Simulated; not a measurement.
# KAg2PS4Ni, r2SCAN: a self-consistent calculation at fixed positions

Program: an electronic-structure code (development build), plane waves with its own PAW datasets. The cell is a crystal's, with a point defect. It was generated, and needn't be a real material.

## Input

Lengths are in Å, energies in eV and positions fractional. Keys for the starting density, mixing and convergence are left out.

```yaml
crystal:
  lattice:
    - [-3.5905, 3.406797, 3.996879]
    - [3.425478, -3.544062, 3.974295]
    - [3.427645, 3.381207, -4.108568]
  atoms:
    - { symbol: K, position: [0.497405, 0.493006, 0.003979] }
    - { symbol: Ag, position: [0.749009, 0.247385, 0.499311] }
    - { symbol: Ag, position: [0.252501, 0.751014, 0.500047] }
    - { symbol: P, position: [0.999042, 0.003133, 0.000605] }
    - { symbol: S, position: [0.309632, 0.308351, 0.355151] }
    - { symbol: S, position: [0.685527, 0.055327, 0.010563] }
    - { symbol: S, position: [0.962141, 0.966672, 0.643668] }
    - { symbol: S, position: [0.04177, 0.68163, 0.008425] }
    - { symbol: Ni, position: [0.032473, 0.034208, 0.369549] }
kpoints:
  mp_grid: { grid: [4, 4, 4], shift: [0.5, 0.0, 0.5] }
magnetization:
  spin_polarized: false
scf:
  occupations: { method: cold, width: 0.1193 }
  lower_state_search: "off"
hamiltonian:
  pseudopotentials: { kind: paw }
  xc: r2scan
basis:
  ecutwfc: 500
```

## Result

- Free energy: -26980.5703 eV per cell, -2997.8411 eV per atom (its zero depends on the PAW datasets)
- Energy extrapolated to zero smearing: -26980.5703 eV per cell
- Valence electrons: 94
- k-points at the start of the run: 32
- Spin: not polarised

Electrons near each atom are the smooth valence density's integral over a sphere (radii in Å: K 1.40, Ag 1.40, P 1.39, S 1.32, Ni 1.38). The spheres may overlap, only waves up to 11 Å⁻¹ are summed, and the values aren't ionic charges.

| Atom | Electrons |
|---|---|
| K 1 | 7.85 |
| Ag 2 | 17.99 |
| Ag 3 | 17.98 |
| P 4 | 5.83 |
| S 5 | 5.70 |
| S 6 | 5.47 |
| S 7 | 5.64 |
| S 8 | 5.45 |
| Ni 9 | 18.16 |

Long-wave Fourier components of the smooth valence density, as its integral over the cell times exp(-iG·r), in electrons:

| h k l | d, Å | Re | Im |
|---|---|---|---|
| 1 0 -1 | 5.300 | -6.98 | 13.9 |
| 0 1 -1 | 5.254 | -7.67 | 13.5 |
| 0 1 0 | 5.087 | 17.7 | -4.52 |
| 1 0 0 | 5.075 | 17.2 | -3.52 |
| 1 -1 0 | 4.938 | -2.92 | 0.29 |
| 0 0 1 | 4.703 | -29.4 | -12.4 |
| 1 1 -1 | 3.981 | -28.2 | 14.9 |
| 1 -1 -1 | 3.421 | 17.2 | 9.84 |
| 1 -1 1 | 3.389 | 17.2 | -11.1 |
| 1 1 -2 | 3.121 | 25.7 | -2.75 |
| 2 0 -1 | 3.106 | 28.1 | 4.25 |
| 0 2 -1 | 3.093 | 28.0 | 4.69 |
| 1 1 0 | 2.962 | 43.8 | 2.49 |
| 2 -1 -1 | 2.923 | -12.1 | 5.88 |

This state isn't known to be the ground state.
